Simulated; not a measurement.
# Ru3B2Th, PBE: a self-consistent calculation at fixed positions

Program: an electronic-structure code (development build), plane waves with its own PAW datasets. The cell matches entry 4331431 of the Crystallography Open Database, at 0.968 times its volume per atom.

## Input

Lengths are in Å, energies in eV and positions fractional. Keys for the starting density, mixing and convergence are left out.

```yaml
crystal:
  lattice:
    - [5.46842538, 0.0, 0.0]
    - [-2.73421269, 4.73579685, 0.0]
    - [0.0, 0.0, 3.03691496]
  atoms:
    - { symbol: Ru, position: [0.5, 0.0, 0.5], spin: 2.0 }
    - { symbol: Ru, position: [0.5, 0.5, 0.5], spin: 2.0 }
    - { symbol: Ru, position: [0.0, 0.5, 0.5], spin: 2.0 }
    - { symbol: B, position: [0.3333, 0.6667, 0.0], spin: 0.0 }
    - { symbol: B, position: [0.6666, 0.3333, 0.0], spin: 0.0 }
    - { symbol: Th, position: [0.0, 0.0, 0.0], spin: 0.0 }
kpoints:
  mp_grid: { grid: [4, 4, 6], shift: [0.0, 0.0, 0.0] }
magnetization:
  spin_polarized: true
scf:
  occupations: { method: fermi_dirac, width: 0.0123 }
hamiltonian:
  pseudopotentials: { kind: paw }
  xc: pbe
basis:
  ecutwfc: 420
```

## Result

- Free energy: -31184.4618 eV per cell, -5197.4103 eV per atom (its zero depends on the PAW datasets)
- Energy extrapolated to zero smearing: -31184.4609 eV per cell
- Valence electrons: 66
- k-points at the start of the run: 28
- Spin: collinear
- Total spin moment of the cell: about 0.1 μB

Electrons near each atom are the smooth valence density's integral over a sphere (radii in Å: Ru 1.40, B 1.15, Th 1.40). The spheres may overlap, only waves up to 11 Å⁻¹ are summed, and the values aren't ionic charges. The spin moments are the program's own, from other spheres that don't overlap.

| Atom | Electrons | Spin moment, μB |
|---|---|---|
| Ru 1 | 15.62 | 0.01 |
| Ru 2 | 15.62 | 0.01 |
| Ru 3 | 15.62 | 0.01 |
| B 4 | 3.19 | 0.00 |
| B 5 | 3.19 | 0.00 |
| Th 6 | 8.78 | 0.03 |

Long-wave Fourier components of the smooth valence density, as its integral over the cell times exp(-iG·r), in electrons:

| h k l | d, Å | Re | Im |
|---|---|---|---|
| 0 1 0 | 4.736 | -7.69 | 0.00 |
| 1 0 0 | 4.736 | -7.69 | 0.00 |
| 1 -1 0 | 4.736 | -7.69 | 0.00 |
| 0 0 1 | 3.037 | -22.6 | 0.00 |
| 1 1 0 | 2.734 | -3.52 | 0.00 |
| 1 -2 0 | 2.734 | -3.52 | 0.00 |
| 2 -1 0 | 2.734 | -3.52 | 0.00 |
| 0 1 1 | 2.556 | 9.72 | 0.00 |
| 0 1 -1 | 2.556 | 9.72 | 0.00 |
| 1 0 1 | 2.556 | 9.72 | 0.00 |
| 1 0 -1 | 2.556 | 9.72 | 0.00 |
| 1 -1 1 | 2.556 | 9.72 | 0.00 |
| 1 -1 -1 | 2.556 | 9.72 | 0.00 |
| 0 2 0 | 2.368 | 23.3 | 0.00 |

This state isn't known to be the ground state.
